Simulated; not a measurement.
# Lu2Si2Al, PBE: a self-consistent calculation at fixed positions

Program: an electronic-structure code (development build), plane waves with its own PAW datasets. The cell is strained, with displaced atoms. It was generated, and needn't be a real material.

## Input

Lengths are in Å, energies in eV and positions fractional. Keys for the starting density, mixing and convergence are left out.

```yaml
crystal:
  lattice:
    - [-0.037427, -0.017945, 4.025654]
    - [4.240581, -2.944857, 1.98616]
    - [4.222111, 2.861772, -2.064888]
  atoms:
    - { symbol: Lu, position: [0.547628, 0.666128, 0.779526] }
    - { symbol: Lu, position: [0.443516, 0.331783, 0.287811] }
    - { symbol: Si, position: [0.751224, 0.694857, 0.288231] }
    - { symbol: Si, position: [0.245749, 0.255934, 0.716708] }
    - { symbol: Al, position: [0.026542, 0.976673, 0.031421] }
kpoints:
  mp_grid: { grid: [6, 4, 4], shift: [0.5, 0.0, 0.0] }
magnetization:
  spin_polarized: false
scf:
  occupations: { method: fermi_dirac }
  lower_state_search: "off"
hamiltonian:
  pseudopotentials: { kind: paw }
  xc: pbe
basis:
  ecutwfc: 420
```

## Result

- Free energy: -31276.4317 eV per cell, -6255.2863 eV per atom (its zero depends on the PAW datasets)
- Energy extrapolated to zero smearing: -31276.3961 eV per cell
- Valence electrons: 61
- k-points at the start of the run: 48
- Spin: not polarised

Electrons near each atom are the smooth valence density's integral over a sphere (radii in Å: Lu 1.40, Si 1.40, Al 1.40). The spheres may overlap, only waves up to 11 Å⁻¹ are summed, and the values aren't ionic charges.

| Atom | Electrons |
|---|---|
| Lu 1 | 22.96 |
| Lu 2 | 23.00 |
| Si 3 | 3.59 |
| Si 4 | 3.44 |
| Al 5 | 2.19 |

Long-wave Fourier components of the smooth valence density, as its integral over the cell times exp(-iG·r), in electrons:

| h k l | d, Å | Re | Im |
|---|---|---|---|
| 0 1 0 | 4.821 | -20.4 | -0.04 |
| 0 0 1 | 4.734 | -0.58 | -0.08 |
| 0 1 1 | 4.230 | -28.3 | 7.63 |
| 1 0 -1 | 3.661 | 10.4 | 3.08 |
| 1 1 0 | 3.608 | 4.93 | -0.34 |
| 1 1 -1 | 3.319 | -32.8 | -8.40 |
| 1 0 0 | 3.290 | -33.5 | -1.09 |
| 0 1 -1 | 2.894 | 27.4 | 6.25 |
| 1 -1 -1 | 2.631 | 19.9 | 4.66 |
| 1 0 -2 | 2.616 | 27.0 | 12.8 |
| 1 2 0 | 2.606 | 24.3 | 1.12 |
| 1 1 1 | 2.565 | 29.9 | -5.37 |
| 0 2 1 | 2.555 | 26.4 | -5.38 |
| 0 1 2 | 2.516 | 15.0 | -6.74 |

This state isn't known to be the ground state.
